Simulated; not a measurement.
# Au3KS2O8, PBE: a self-consistent calculation at fixed positions

Program: an electronic-structure code (development build), plane waves with its own PAW datasets. The cell is a known structure type with other elements put in, then strained and with its atoms displaced. It was generated, and needn't be a real material.

## Input

Lengths are in Å, energies in eV and positions fractional. Keys for the starting density, mixing and convergence are left out.

```yaml
crystal:
  lattice:
    - [2.744214, 4.451584, -0.049717]
    - [-2.694666, 4.422978, 0.013098]
    - [-0.080828, -0.027205, 6.935191]
  atoms:
    - { symbol: Au, position: [0.996042, 0.00014, 0.986277] }
    - { symbol: K, position: [0.011982, 0.992429, 0.488884] }
    - { symbol: Au, position: [0.654475, 0.678033, 0.683231] }
    - { symbol: Au, position: [0.314534, 0.345358, 0.312319] }
    - { symbol: S, position: [0.667127, 0.670438, 0.230498] }
    - { symbol: S, position: [0.344243, 0.320356, 0.778276] }
    - { symbol: O, position: [0.667448, 0.669987, 0.042093] }
    - { symbol: O, position: [0.34103, 0.346302, 0.9715] }
    - { symbol: O, position: [0.824291, 0.36676, 0.307093] }
    - { symbol: O, position: [0.803509, 0.814927, 0.299545] }
    - { symbol: O, position: [0.399299, 0.795138, 0.29332] }
    - { symbol: O, position: [0.179316, 0.618574, 0.697101] }
    - { symbol: O, position: [0.61637, 0.186528, 0.704527] }
    - { symbol: O, position: [0.194027, 0.192212, 0.696712] }
kpoints:
  mp_grid: { grid: [4, 4, 3], shift: [0.5, 0.5, 0.5] }
magnetization:
  spin_polarized: false
scf:
  occupations: { method: fermi_dirac }
  lower_state_search: "off"
hamiltonian:
  pseudopotentials: { kind: paw }
  xc: pbe
basis:
  ecutwfc: 420
```

## Result

- Free energy: -47310.1479 eV per cell, -3379.2963 eV per atom (its zero depends on the PAW datasets)
- Energy extrapolated to zero smearing: -47310.1364 eV per cell
- Valence electrons: 126
- k-points at the start of the run: 24
- Spin: not polarised

Electrons near each atom are the smooth valence density's integral over a sphere (radii in Å: Au 1.40, K 1.40, S 1.32, O 0.95). The spheres may overlap, only waves up to 11 Å⁻¹ are summed, and the values aren't ionic charges.

| Atom | Electrons |
|---|---|
| Au 1 | 17.48 |
| K 2 | 8.44 |
| Au 3 | 17.56 |
| Au 4 | 17.58 |
| S 5 | 12.86 |
| S 6 | 12.18 |
| O 7 | 6.24 |
| O 8 | 6.15 |
| O 9 | 5.96 |
| O 10 | 6.24 |
| O 11 | 6.21 |
| O 12 | 5.95 |
| O 13 | 6.11 |
| O 14 | 6.18 |

Long-wave Fourier components of the smooth valence density, as its integral over the cell times exp(-iG·r), in electrons:

| h k l | d, Å | Re | Im |
|---|---|---|---|
| 0 0 1 | 6.934 | -2.37 | 0.18 |
| 1 0 0 | 4.659 | -2.12 | -0.87 |
| 0 1 0 | 4.614 | -2.20 | 1.46 |
| 1 1 0 | 4.437 | -3.29 | 0.42 |
| 1 0 -1 | 3.910 | 10.7 | 1.89 |
| 0 1 1 | 3.869 | 4.62 | 2.09 |
| 1 0 1 | 3.825 | 3.33 | -0.20 |
| 0 1 -1 | 3.814 | 11.0 | -3.37 |
| 1 1 -1 | 3.751 | 5.87 | 0.20 |
| 1 1 1 | 3.724 | 11.4 | 2.86 |
| 0 0 2 | 3.467 | -19.4 | 2.02 |
| 1 0 -2 | 2.814 | 10.1 | -3.71 |
| 0 1 2 | 2.793 | 33.3 | 1.52 |
| 0 1 -2 | 2.751 | 7.49 | -1.87 |

This state isn't known to be the ground state.
